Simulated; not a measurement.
# LuBi2O4Cl, r2SCAN: a self-consistent calculation at fixed positions

Program: an electronic-structure code (development build), plane waves with its own PAW datasets. The cell is a known structure type with other elements put in, then strained and with its atoms displaced. It was generated, and needn't be a real material.

## Input

Lengths are in Å, energies in eV and positions fractional. Keys for the starting density, mixing and convergence are left out.

```yaml
crystal:
  lattice:
    - [3.878871, -0.06365, 0.057653]
    - [-0.06365, 3.869219, -0.023118]
    - [0.136897, -0.054894, 9.20061]
  atoms:
    - { symbol: Lu, position: [0.916869, 0.9734, 0.995157] }
    - { symbol: Bi, position: [0.520088, 0.505771, 0.730934] }
    - { symbol: Bi, position: [0.543302, 0.493567, 0.258812] }
    - { symbol: O, position: [0.459938, 0.978746, 0.855687] }
    - { symbol: O, position: [0.965564, 0.46449, 0.844021] }
    - { symbol: O, position: [0.479301, 0.018187, 0.131184] }
    - { symbol: O, position: [0.980019, 0.490161, 0.138765] }
    - { symbol: Cl, position: [0.991496, 0.050275, 0.500676] }
kpoints:
  mp_grid: { grid: [5, 5, 2], shift: [0.0, 0.5, 0.5] }
magnetization:
  spin_polarized: false
scf:
  occupations: { method: cold, width: 0.0162 }
  lower_state_search: "off"
hamiltonian:
  pseudopotentials: { kind: paw }
  xc: r2scan
basis:
  ecutwfc: 500
```

## Result

- Free energy: -42929.9422 eV per cell, -5366.2428 eV per atom (its zero depends on the PAW datasets)
- Energy extrapolated to zero smearing: -42929.9422 eV per cell
- Valence electrons: 86
- k-points at the start of the run: 25
- Spin: not polarised

Electrons near each atom are the smooth valence density's integral over a sphere (radii in Å: Lu 1.40, Bi 1.40, O 0.95, Cl 1.28). The spheres may overlap, only waves up to 11 Å⁻¹ are summed, and the values aren't ionic charges.

| Atom | Electrons |
|---|---|
| Lu 1 | 23.03 |
| Bi 2 | 12.77 |
| Bi 3 | 12.80 |
| O 4 | 5.75 |
| O 5 | 5.76 |
| O 6 | 5.76 |
| O 7 | 5.78 |
| Cl 8 | 6.19 |

Long-wave Fourier components of the smooth valence density, as its integral over the cell times exp(-iG·r), in electrons:

| h k l | d, Å | Re | Im |
|---|---|---|---|
| 0 0 1 | 9.197 | 29.3 | 1.39 |
| 0 0 2 | 4.599 | -0.04 | -0.62 |
| 1 0 0 | 3.876 | 2.61 | 13.5 |
| 0 1 0 | 3.868 | 4.33 | 0.38 |
| 1 0 1 | 3.610 | 14.3 | 9.13 |
| 0 1 -1 | 3.579 | 17.7 | 3.04 |
| 0 1 1 | 3.551 | 15.6 | 4.33 |
| 1 0 -1 | 3.535 | 12.1 | 8.28 |
| 0 0 3 | 3.066 | 1.58 | -0.33 |
| 1 0 2 | 3.008 | 32.2 | 7.44 |
| 0 1 -2 | 2.976 | 37.1 | -0.12 |
| 0 1 2 | 2.944 | 35.6 | 4.33 |
| 1 0 -2 | 2.922 | 32.0 | 3.85 |
| 1 -1 0 | 2.784 | 15.2 | 2.24 |

This state isn't known to be the ground state.
